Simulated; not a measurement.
# InKCs2F6, r2SCAN with spin-orbit coupling: a self-consistent calculation at fixed positions

Program: an electronic-structure code (development build), plane waves with its own PAW datasets. The cell is a known structure type with other elements put in, at an estimated volume. It was generated, and needn't be a real material.

## Input

Lengths are in Å, energies in eV and positions fractional. Keys for the starting density, mixing and convergence are left out.

```yaml
crystal:
  lattice:
    - [0.0, 6.518488, 0.0]
    - [6.518488, 0.0, 0.0]
    - [3.259244, 3.259244, -4.6194]
  atoms:
    - { symbol: In, position: [0.0, 0.0, 0.0] }
    - { symbol: K, position: [0.5, 0.5, 0.0] }
    - { symbol: Cs, position: [0.75, 0.25, 0.5] }
    - { symbol: Cs, position: [0.25, 0.75, 0.5] }
    - { symbol: F, position: [0.261, 0.807, 0.0] }
    - { symbol: F, position: [0.807, 0.739, 0.0] }
    - { symbol: F, position: [0.739, 0.193, 0.0] }
    - { symbol: F, position: [0.193, 0.261, 0.0] }
    - { symbol: F, position: [0.214, 0.214, 0.572] }
    - { symbol: F, position: [0.786, 0.786, 0.428] }
kpoints:
  mp_grid: { grid: [4, 4, 4], shift: [0.0, 0.0, 0.0] }
magnetization:
  noncollinear: true
  spin_orbit: true
scf:
  occupations: { method: gaussian, width: 0.1084 }
hamiltonian:
  pseudopotentials: { kind: paw_fr }
  xc: r2scan
basis:
  ecutwfc: 500
```

## Result

- Free energy: -23361.2640 eV per cell, -2336.1264 eV per atom (its zero depends on the PAW datasets)
- Energy extrapolated to zero smearing: -23361.2640 eV per cell
- Valence electrons: 82
- k-points at the start of the run: 64 (the crystal's symmetry wasn't imposed)
- Spin: spinor wavefunctions, with every site's spin moment under 0.01 μB

Electrons near each atom are the smooth valence density's integral over a sphere (radii in Å: In 1.40, K 1.40, Cs 1.40, F 0.96). The spheres may overlap, only waves up to 11 Å⁻¹ are summed, and the values aren't ionic charges.

| Atom | Electrons |
|---|---|
| In 1 | 11.78 |
| K 2 | 7.89 |
| Cs 3 | 6.69 |
| Cs 4 | 6.69 |
| F 5 | 6.73 |
| F 6 | 6.73 |
| F 7 | 6.73 |
| F 8 | 6.73 |
| F 9 | 6.76 |
| F 10 | 6.76 |

Long-wave Fourier components of the smooth valence density, as the integral over the cell of the density times exp(-iG·r), in electrons:

| h k l | d, Å | Re | Im |
|---|---|---|---|
| 0 1 0 | 5.326 | 9.88 | 0.00 |
| 0 1 1 | 5.326 | 9.89 | 0.00 |
| 1 0 0 | 5.326 | 9.89 | 0.00 |
| 1 0 1 | 5.326 | 9.89 | 0.00 |
| 0 0 1 | 4.619 | 20.0 | 0.00 |
| 1 1 1 | 4.609 | 17.9 | 0.00 |
| 1 -1 0 | 4.609 | 17.9 | 0.00 |
| 1 1 0 | 3.263 | 9.44 | 0.00 |
| 1 1 2 | 3.263 | 9.44 | 0.00 |
| 1 -1 1 | 3.263 | 9.44 | 0.00 |
| 1 -1 -1 | 3.263 | 9.44 | 0.00 |
| 0 2 1 | 3.259 | 11.8 | 0.00 |
| 2 0 1 | 3.259 | 11.8 | 0.00 |
| 0 1 2 | 2.784 | -1.38 | 0.00 |

This state isn't known to be the ground state.
